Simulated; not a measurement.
# La4H8W2, r2SCAN: a self-consistent calculation at fixed positions

Program: an electronic-structure code (development build), plane waves with its own PAW datasets. The cell is a known structure type with other elements put in, then strained and with its atoms displaced. It was generated, and needn't be a real material.

## Input

Lengths are in Å, energies in eV and positions fractional. Keys for the starting density, mixing and convergence are left out.

```yaml
crystal:
  lattice:
    - [5.541215, 3.421662, 0.019006]
    - [5.517013, -3.381959, 0.062148]
    - [0.014076, 0.036424, -5.661039]
  atoms:
    - { symbol: La, position: [0.162897, 0.46509, 0.801297] }
    - { symbol: La, position: [0.518342, 0.808835, 0.684465] }
    - { symbol: La, position: [0.818441, 0.52657, 0.198401] }
    - { symbol: La, position: [0.455549, 0.189722, 0.290346] }
    - { symbol: H, position: [0.485592, 0.229576, 0.609377] }
    - { symbol: H, position: [0.768352, 0.548315, 0.884982] }
    - { symbol: H, position: [0.523312, 0.762295, 0.377334] }
    - { symbol: H, position: [0.243628, 0.463882, 0.10172] }
    - { symbol: H, position: [0.030756, 0.197178, 0.42177] }
    - { symbol: H, position: [0.783273, 0.998671, 0.075568] }
    - { symbol: H, position: [0.971109, 0.79889, 0.577387] }
    - { symbol: H, position: [0.182825, 0.042654, 0.92469] }
    - { symbol: W, position: [0.80456, 0.18163, 0.773567] }
    - { symbol: W, position: [0.177856, 0.83061, 0.253122] }
kpoints:
  mp_grid: { grid: [3, 3, 3], shift: [0.5, 0.5, 0.5] }
magnetization:
  spin_polarized: false
scf:
  occupations: { method: fermi_dirac, width: 0.1477 }
  lower_state_search: "off"
hamiltonian:
  pseudopotentials: { kind: paw }
  xc: r2scan
basis:
  ecutwfc: 500
```

## Result

- Free energy: -45972.5515 eV per cell, -3283.7537 eV per atom (its zero depends on the PAW datasets)
- Energy extrapolated to zero smearing: -45972.2362 eV per cell
- Valence electrons: 80
- k-points at the start of the run: 14
- Spin: not polarised

Electrons near each atom are the smooth valence density's integral over a sphere (radii in Å: La 1.40, H 0.66, W 1.40). The spheres may overlap, only waves up to 11 Å⁻¹ are summed, and the values aren't ionic charges.

| Atom | Electrons |
|---|---|
| La 1 | 8.45 |
| La 2 | 8.45 |
| La 3 | 8.46 |
| La 4 | 8.44 |
| H 5 | 0.76 |
| H 6 | 0.80 |
| H 7 | 0.81 |
| H 8 | 0.81 |
| H 9 | 0.60 |
| H 10 | 0.62 |
| H 11 | 0.59 |
| H 12 | 0.60 |
| W 13 | 11.94 |
| W 14 | 11.93 |

Long-wave Fourier components of the smooth valence density, as its integral over the cell times exp(-iG·r), in electrons:

| h k l | d, Å | Re | Im |
|---|---|---|---|
| 1 0 0 | 5.813 | 1.31 | -0.26 |
| 0 1 0 | 5.776 | 1.13 | -0.94 |
| 0 0 1 | 5.661 | 1.49 | -0.53 |
| 1 1 0 | 5.529 | 4.14 | -1.15 |
| 1 0 1 | 4.072 | -3.68 | 1.70 |
| 0 1 -1 | 4.070 | -14.1 | -1.72 |
| 1 0 -1 | 4.039 | 16.7 | 1.92 |
| 0 1 1 | 4.016 | 3.67 | -3.43 |
| 1 1 -1 | 3.965 | 1.53 | 0.89 |
| 1 1 1 | 3.946 | -0.09 | 0.88 |
| 1 -1 0 | 3.401 | -13.7 | -1.13 |
| 2 1 0 | 3.251 | 15.3 | 1.63 |
| 1 2 0 | 3.231 | 21.2 | 0.93 |
| 1 -1 1 | 2.932 | -22.5 | -1.11 |

This state isn't known to be the ground state.
